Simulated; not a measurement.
# Ca4B6Ag2, PBE: a self-consistent calculation at fixed positions

Program: an electronic-structure code (development build), plane waves with its own PAW datasets. The cell is a known structure type with other elements put in, then strained and with its atoms displaced. It was generated, and needn't be a real material.

## Input

Lengths are in Å, energies in eV and positions fractional. Keys for the starting density, mixing and convergence are left out.

```yaml
crystal:
  lattice:
    - [-3.832977, 6.697921, -0.19373]
    - [3.816047, -0.126174, 3.981059]
    - [3.796224, 6.676685, -0.190947]
  atoms:
    - { symbol: Ca, position: [0.256644, 0.496865, 0.754013] }
    - { symbol: Ca, position: [0.745678, 0.503581, 0.251596] }
    - { symbol: Ca, position: [0.245894, 0.496534, 0.250556] }
    - { symbol: Ca, position: [0.755123, 0.501866, 0.744024] }
    - { symbol: B, position: [0.834634, 0.999944, 0.325965] }
    - { symbol: B, position: [0.152969, 0.990542, 0.684992] }
    - { symbol: B, position: [0.677176, 0.003265, 0.161387] }
    - { symbol: B, position: [0.322799, 0.003313, 0.838491] }
    - { symbol: B, position: [0.155665, 0.989603, 0.169935] }
    - { symbol: B, position: [0.836915, 0.003993, 0.835639] }
    - { symbol: Ag, position: [0.666866, 0.001819, 0.667097] }
    - { symbol: Ag, position: [0.328905, 0.992797, 0.335066] }
kpoints:
  mp_grid: { grid: [4, 5, 4], shift: [0.5, 0.0, 0.0] }
magnetization:
  spin_polarized: false
scf:
  occupations: { method: fermi_dirac }
  lower_state_search: "off"
hamiltonian:
  pseudopotentials: { kind: paw }
  xc: pbe
basis:
  ecutwfc: 420
```

## Result

- Free energy: -23379.8871 eV per cell, -1948.3239 eV per atom (its zero depends on the PAW datasets)
- Energy extrapolated to zero smearing: -23379.7841 eV per cell
- Valence electrons: 96
- k-points at the start of the run: 40
- Spin: not polarised

Electrons near each atom are the smooth valence density's integral over a sphere (radii in Å: Ca 1.40, B 1.15, Ag 1.40). The spheres may overlap, only waves up to 11 Å⁻¹ are summed, and the values aren't ionic charges.

| Atom | Electrons |
|---|---|
| Ca 1 | 8.48 |
| Ca 2 | 8.48 |
| Ca 3 | 8.50 |
| Ca 4 | 8.50 |
| B 5 | 2.45 |
| B 6 | 2.42 |
| B 7 | 2.43 |
| B 8 | 2.44 |
| B 9 | 2.45 |
| B 10 | 2.44 |
| Ag 11 | 18.38 |
| Ag 12 | 18.36 |

Long-wave Fourier components of the smooth valence density, as its integral over the cell times exp(-iG·r), in electrons:

| h k l | d, Å | Re | Im |
|---|---|---|---|
| 1 0 1 | 6.679 | -14.5 | -0.79 |
| 1 -1 0 | 5.171 | -13.4 | 0.04 |
| 0 0 1 | 5.154 | -13.9 | 0.14 |
| 1 0 0 | 5.025 | -12.9 | -0.04 |
| 0 1 1 | 5.013 | -12.4 | -0.20 |
| 0 1 0 | 3.975 | 14.0 | 0.57 |
| 1 -1 -1 | 3.815 | 25.5 | 0.42 |
| 2 -1 1 | 3.539 | 26.1 | -0.02 |
| 1 0 2 | 3.524 | 25.3 | 0.12 |
| 1 -1 1 | 3.506 | -11.6 | 0.56 |
| 2 0 1 | 3.402 | 22.7 | 0.62 |
| 1 1 2 | 3.390 | 23.8 | 0.37 |
| 2 0 2 | 3.339 | 6.85 | -0.49 |
| 1 1 1 | 3.332 | -12.6 | 0.19 |

This state isn't known to be the ground state.
